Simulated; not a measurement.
# F4Pb2GeFe3, a composed functional: a self-consistent calculation at fixed positions

Program: an electronic-structure code (development build), plane waves with its own PAW datasets. The cell is a stack of two films. It was generated, and needn't be a real material.

## Input

Lengths are in Å, energies in eV and positions fractional. Keys for the starting density, mixing and convergence are left out.

```yaml
crystal:
  lattice:
    - [4.610782, 0.071318, 0.012917]
    - [2.243628, -3.926264, -0.051422]
    - [0.023529, 0.121744, 8.399977]
  atoms:
    - { symbol: F, position: [0.632512, 0.869476, 0.043779] }
    - { symbol: F, position: [0.97397, 0.22038, 0.367108] }
    - { symbol: F, position: [0.299767, 0.554174, 0.199417] }
    - { symbol: F, position: [0.619068, 0.871519, 0.540742] }
    - { symbol: Pb, position: [0.622142, 0.877454, 0.278836] }
    - { symbol: Pb, position: [0.938508, 0.212483, 0.608867] }
    - { symbol: Ge, position: [0.677631, 0.873095, 0.84122] }
    - { symbol: Fe, position: [0.176515, 0.373343, 0.846981] }
    - { symbol: Fe, position: [0.154961, 0.86811, 0.826644] }
    - { symbol: Fe, position: [0.681126, 0.339141, 0.872035] }
kpoints:
  mp_grid: { grid: [5, 5, 2], shift: [0.0, 0.0, 0.0] }
magnetization:
  spin_polarized: false
scf:
  occupations: { method: fermi_dirac }
  lower_state_search: "off"
hamiltonian:
  pseudopotentials: { kind: paw }
  xc: { exchange: r2scan, correlation: pbesol }
basis:
  ecutwfc: 500
```

## Result

- Free energy: -44885.1109 eV per cell, -4488.5111 eV per atom (its zero depends on the PAW datasets)
- Energy extrapolated to zero smearing: -44884.9917 eV per cell
- Valence electrons: 118
- k-points at the start of the run: 26
- Spin: not polarised

Electrons near each atom are the smooth valence density's integral over a sphere (radii in Å: F 0.96, Pb 1.40, Ge 1.40, Fe 1.40). The spheres may overlap, only waves up to 11 Å⁻¹ are summed, and the values aren't ionic charges.

| Atom | Electrons |
|---|---|
| F 1 | 6.95 |
| F 2 | 6.75 |
| F 3 | 6.67 |
| F 4 | 6.76 |
| Pb 5 | 11.98 |
| Pb 6 | 12.28 |
| Ge 7 | 14.52 |
| Fe 8 | 16.36 |
| Fe 9 | 16.58 |
| Fe 10 | 16.48 |

Long-wave Fourier components of the smooth valence density, as its integral over the cell times exp(-iG·r), in electrons:

| h k l | d, Å | Re | Im |
|---|---|---|---|
| 0 0 1 | 8.397 | 19.0 | 32.0 |
| 0 0 2 | 4.199 | -19.9 | 37.1 |
| 1 0 0 | 4.038 | 0.44 | 13.1 |
| 0 1 0 | 3.959 | 13.0 | -0.54 |
| 1 1 0 | 3.931 | -7.15 | -4.68 |
| 1 0 1 | 3.667 | -7.38 | 8.02 |
| 0 1 -1 | 3.622 | -16.7 | 4.48 |
| 1 0 -1 | 3.612 | -10.4 | -16.0 |
| 1 1 -1 | 3.574 | -2.12 | 4.49 |
| 1 1 1 | 3.546 | 1.47 | 21.8 |
| 0 1 1 | 3.542 | 2.47 | 7.17 |
| 1 0 2 | 2.939 | -3.21 | 14.5 |
| 0 1 -2 | 2.923 | -3.93 | -4.01 |
| 1 1 -2 | 2.884 | -2.64 | -6.45 |

This state isn't known to be the ground state.
